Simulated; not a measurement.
# F8Co2Nd2, PBE: a self-consistent calculation at fixed positions

Program: an electronic-structure code (development build), plane waves with its own PAW datasets. The cell is a known structure type with other elements put in, then strained and with its atoms displaced. It was generated, and needn't be a real material.

## Input

Lengths are in Å, energies in eV and positions fractional. Keys for the starting density, mixing and convergence are left out.

```yaml
crystal:
  lattice:
    - [-0.023598, 5.212322, 0.016882]
    - [5.177564, -0.023598, -0.03516]
    - [2.614599, 2.576301, -5.534397]
  atoms:
    - { symbol: F, position: [0.230963, 0.31997, 0.835039] }
    - { symbol: F, position: [0.036216, 0.139551, 0.374981] }
    - { symbol: F, position: [0.912187, 0.852572, 0.814445] }
    - { symbol: F, position: [0.592086, 0.446347, 0.362761] }
    - { symbol: F, position: [0.533148, 0.980415, 0.623262] }
    - { symbol: F, position: [0.649124, 0.024992, 0.178243] }
    - { symbol: F, position: [0.878436, 0.43437, 0.652076] }
    - { symbol: F, position: [0.180423, 0.781837, 0.140284] }
    - { symbol: Co, position: [0.00532, 0.967125, 0.952375] }
    - { symbol: Co, position: [0.7511, 0.276884, 0.48825] }
    - { symbol: Nd, position: [0.484246, 0.494407, 0.998334] }
    - { symbol: Nd, position: [0.254139, 0.77179, 0.463858] }
kpoints:
  mp_grid: { grid: [4, 4, 3], shift: [0.0, 0.0, 0.0] }
magnetization:
  spin_polarized: false
scf:
  occupations: { method: fermi_dirac }
  lower_state_search: "off"
hamiltonian:
  pseudopotentials: { kind: paw }
  xc: pbe
basis:
  ecutwfc: 420
```

## Result

- Free energy: -31376.4238 eV per cell, -2614.7020 eV per atom (its zero depends on the PAW datasets)
- Energy extrapolated to zero smearing: -31375.7402 eV per cell
- Valence electrons: 118
- k-points at the start of the run: 26
- Spin: not polarised

Electrons near each atom are the smooth valence density's integral over a sphere (radii in Å: F 0.96, Co 1.39, Nd 1.40). The spheres may overlap, only waves up to 11 Å⁻¹ are summed, and the values aren't ionic charges.

| Atom | Electrons |
|---|---|
| F 1 | 6.75 |
| F 2 | 6.86 |
| F 3 | 7.09 |
| F 4 | 7.14 |
| F 5 | 6.90 |
| F 6 | 6.76 |
| F 7 | 6.79 |
| F 8 | 6.80 |
| Co 9 | 19.15 |
| Co 10 | 20.81 |
| Nd 11 | 11.56 |
| Nd 12 | 11.80 |

Long-wave Fourier components of the smooth valence density, as its integral over the cell times exp(-iG·r), in electrons:

| h k l | d, Å | Re | Im |
|---|---|---|---|
| 0 0 1 | 5.525 | -4.73 | 2.13 |
| 1 0 0 | 4.726 | 9.14 | 7.51 |
| 0 1 1 | 4.713 | 9.65 | 15.8 |
| 1 0 1 | 4.702 | 6.72 | -4.30 |
| 0 1 0 | 4.664 | 10.8 | -6.31 |
| 1 -1 0 | 3.690 | -1.53 | -5.46 |
| 1 1 1 | 3.657 | -3.63 | 3.61 |
| 1 -1 -1 | 3.089 | 39.0 | -7.40 |
| 1 1 2 | 3.056 | 39.1 | 13.4 |
| 1 -1 1 | 3.048 | 39.2 | 9.23 |
| 1 1 0 | 3.042 | 36.6 | 2.36 |
| 0 1 2 | 3.021 | 7.97 | -4.69 |
| 1 0 -1 | 3.017 | 9.12 | -22.9 |
| 1 0 2 | 2.999 | 6.72 | 16.2 |

This state isn't known to be the ground state.
